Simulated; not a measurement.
# EuP2V2, r2SCAN with spin-orbit coupling: a self-consistent calculation at fixed positions

Program: an electronic-structure code (development build), plane waves with its own PAW datasets. The cell is a known structure type with other elements put in, at an estimated volume. It was generated, and needn't be a real material.

## Input

Lengths are in Å, energies in eV and positions fractional. Keys for the starting density, mixing and convergence are left out.

```yaml
crystal:
  lattice:
    - [2.073151, 3.5908, 0.0]
    - [-2.073151, 3.5908, 0.0]
    - [0.0, 0.0, 7.039608]
  atoms:
    - { symbol: Eu, position: [0.0, 0.0, 0.0] }
    - { symbol: P, position: [0.3333, 0.3334, 0.26] }
    - { symbol: P, position: [0.6667, 0.6666, 0.74] }
    - { symbol: V, position: [0.3333, 0.3334, 0.62] }
    - { symbol: V, position: [0.6667, 0.6666, 0.38] }
kpoints:
  mp_grid: { grid: [5, 5, 3], shift: [0.0, 0.0, 0.5] }
magnetization:
  noncollinear: true
  spin_orbit: true
scf:
  occupations: { method: fermi_dirac }
hamiltonian:
  pseudopotentials: { kind: paw_fr }
  xc: r2scan
basis:
  ecutwfc: 500
```

## Result

- Free energy: -16109.4132 eV per cell, -3221.8826 eV per atom (its zero depends on the PAW datasets)
- Energy extrapolated to zero smearing: -16109.3145 eV per cell
- Valence electrons: 53
- k-points at the start of the run: 24
- Spin: spinor wavefunctions, with every site's spin moment under 0.01 μB

Electrons near each atom are the smooth valence density's integral over a sphere (radii in Å: Eu 1.40, P 1.39, V 1.40). The spheres may overlap, only waves up to 11 Å⁻¹ are summed, and the values aren't ionic charges.

| Atom | Electrons |
|---|---|
| Eu 1 | 14.65 |
| P 2 | 4.67 |
| P 3 | 4.67 |
| V 4 | 11.99 |
| V 5 | 11.99 |

Long-wave Fourier components of the smooth valence density, as its integral over the cell times exp(-iG·r), in electrons:

| h k l | d, Å | Re | Im |
|---|---|---|---|
| 0 0 1 | 7.040 | -2.82 | 0.00 |
| 0 1 0 | 3.591 | -0.83 | 0.00 |
| 1 0 0 | 3.591 | -0.81 | 0.00 |
| 1 1 0 | 3.591 | -0.81 | 0.00 |
| 0 0 2 | 3.520 | 7.30 | 0.00 |
| 0 1 1 | 3.199 | 23.3 | 0.00 |
| 0 1 -1 | 3.199 | 9.83 | 0.00 |
| 1 0 1 | 3.199 | 23.3 | 0.00 |
| 1 0 -1 | 3.199 | 9.83 | 0.00 |
| 1 1 1 | 3.199 | 9.83 | 0.00 |
| 1 1 -1 | 3.199 | 23.3 | 0.00 |
| 0 1 2 | 2.514 | -3.44 | 0.00 |
| 0 1 -2 | 2.514 | 20.7 | 0.00 |
| 1 0 2 | 2.514 | -3.45 | 0.00 |

A later search on this cell and these settings reached a lower state, so the state above isn't the ground state.
